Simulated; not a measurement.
# Y2O3Co, a composed functional: a self-consistent calculation at fixed positions

Program: an electronic-structure code (development build), plane waves with its own PAW datasets. The cell is a known structure type with other elements put in, at an estimated volume. It was generated, and needn't be a real material.

## Input

Lengths are in Å, energies in eV and positions fractional. Keys for the starting density, mixing and convergence are left out.

```yaml
crystal:
  lattice:
    - [2.36289222, 2.42088587, 0.0]
    - [2.36289222, -2.42088587, 0.0]
    - [1.49538998, 0.0, -10.57332464]
  atoms:
    - { symbol: "Y", position: [0.433, 0.433, 0.728] }
    - { symbol: "Y", position: [0.567, 0.567, 0.272] }
    - { symbol: O, position: [0.0, 0.0, 0.657] }
    - { symbol: O, position: [0.0, 0.0, 0.343] }
    - { symbol: Co, position: [0.0, 0.0, 0.5] }
    - { symbol: O, position: [0.5, 0.5, 0.5] }
kpoints:
  mp_grid: { grid: [5, 5, 2], shift: [0.5, 0.5, 0.0] }
magnetization:
  spin_polarized: false
scf:
  occupations: { method: cold, width: 0.0167 }
  lower_state_search: "off"
hamiltonian:
  pseudopotentials: { kind: paw }
  xc: { exchange: { pbe: 0.67, rpbe: 0.33 }, correlation: pbe }
basis:
  ecutwfc: 420
```

## Result

- Free energy: -14534.5871 eV per cell, -2422.4312 eV per atom (its zero depends on the PAW datasets)
- Energy extrapolated to zero smearing: -14534.5866 eV per cell
- Valence electrons: 57
- k-points at the start of the run: 18
- Spin: not polarised

Electrons near each atom are the smooth valence density's integral over a sphere (radii in Å: Y 1.40, O 0.95, Co 1.39). The spheres may overlap, only waves up to 11 Å⁻¹ are summed, and the values aren't ionic charges.

| Atom | Electrons |
|---|---|
| Y 1 | 8.83 |
| Y 2 | 8.83 |
| O 3 | 5.78 |
| O 4 | 5.78 |
| Co 5 | 17.90 |
| O 6 | 5.52 |

Long-wave Fourier components of the smooth valence density, as its integral over the cell times exp(-iG·r), in electrons:

| h k l | d, Å | Re | Im |
|---|---|---|---|
| 0 0 1 | 10.573 | -31.7 | 0.00 |
| 0 0 2 | 5.287 | 0.81 | 0.00 |
| 0 0 3 | 3.524 | -3.42 | 0.00 |
| 1 0 0 | 3.365 | 7.35 | 0.00 |
| 0 1 0 | 3.365 | 7.35 | 0.00 |
| 1 0 1 | 3.304 | -7.43 | 0.00 |
| 0 1 1 | 3.304 | -7.43 | 0.00 |
| 0 1 -1 | 3.117 | -16.2 | 0.00 |
| 1 0 -1 | 3.117 | -16.2 | 0.00 |
| 1 0 2 | 2.978 | 12.3 | 0.00 |
| 0 1 2 | 2.978 | 12.3 | 0.00 |
| 1 0 -2 | 2.717 | 13.8 | 0.00 |
| 0 1 -2 | 2.717 | 13.8 | 0.00 |
| 0 0 4 | 2.643 | 18.1 | 0.00 |

This state isn't known to be the ground state.
